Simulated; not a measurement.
# H2Sn2Ga2Ca2, a composed functional: a self-consistent calculation at fixed positions

Program: an electronic-structure code (development build), plane waves with its own PAW datasets. The cell is a known structure type with other elements put in, at an estimated volume, with no exact symmetry. It was generated, and needn't be a real material.

## Input

Lengths are in Å, energies in eV and positions fractional. Keys for the starting density, mixing and convergence are left out.

```yaml
crystal:
  lattice:
    - [2.14346076, 3.78534823, -4.88387839]
    - [-2.14534715, 3.74883059, -0.02874833]
    - [2.27497217, 3.78606221, 4.94246691]
  atoms:
    - { symbol: H, position: [0.348829, 0.676281, 0.313871] }
    - { symbol: H, position: [0.853167, 0.675154, 0.817763] }
    - { symbol: Sn, position: [0.447251, 0.32834, 0.896769] }
    - { symbol: Sn, position: [0.948392, 0.336946, 0.393112] }
    - { symbol: Ga, position: [0.025486, 0.659192, 0.639298] }
    - { symbol: Ga, position: [0.53007, 0.662342, 0.153309] }
    - { symbol: Ca, position: [0.001563, 0.996327, 0.000786] }
    - { symbol: Ca, position: [0.502133, 0.999942, 0.510635] }
kpoints:
  mp_grid: { grid: [2, 3, 2], shift: [0, 0, 0] }
magnetization:
  spin_polarized: false
scf:
  occupations: { method: fermi_dirac }
hamiltonian:
  pseudopotentials: { kind: paw }
  xc: { exchange: pbe, correlation: pbe, exx: { coeff: 0.25 } }
basis:
  ecutwfc: 420
```

## Result

The hybrid ran on the mesh above. Its free energy and density were then corrected to a 3×5×3 mesh, by adding the change that a PBE run showed between the two meshes.

- Free energy: -23293.0492 eV per cell, -2911.6312 eV per atom (its zero depends on the PAW datasets)
- Valence electrons: 76
- k-points at the start of the run: 8
- Spin: not polarised

Electrons near each atom are the smooth valence density's integral over a sphere (radii in Å: H 0.66, Sn 1.40, Ga 1.40, Ca 1.40). The spheres may overlap, only waves up to 11 Å⁻¹ are summed, and the values aren't ionic charges.

| Atom | Electrons |
|---|---|
| H 1 | 0.67 |
| H 2 | 0.66 |
| Sn 3 | 12.42 |
| Sn 4 | 12.46 |
| Ga 5 | 12.24 |
| Ga 6 | 12.26 |
| Ca 7 | 8.34 |
| Ca 8 | 8.35 |

Long-wave Fourier components of the smooth valence density, as its integral over the cell times exp(-iG·r), in electrons:

| h k l | d, Å | Re | Im |
|---|---|---|---|
| 0 0 1 | 6.077 | -0.59 | -0.33 |
| 1 0 0 | 5.942 | 0.10 | 0.27 |
| 1 0 -1 | 4.912 | -20.6 | -7.78 |
| 1 1 0 | 3.973 | -1.07 | 0.13 |
| 0 1 1 | 3.934 | 1.36 | 0.25 |
| 1 0 1 | 3.797 | -7.91 | 2.43 |
| 1 1 1 | 3.767 | -7.02 | -1.81 |
| 0 1 0 | 3.742 | -8.15 | 1.84 |
| 0 0 2 | 3.038 | 9.41 | -1.31 |
| 1 0 -2 | 3.033 | 1.04 | -0.79 |
| 1 1 -1 | 3.010 | 40.7 | 7.69 |
| 2 1 0 | 2.989 | 8.36 | 0.49 |
| 0 1 2 | 2.989 | 39.5 | -8.01 |
| 2 0 -1 | 2.982 | -0.14 | 0.21 |

This state isn't known to be the ground state.
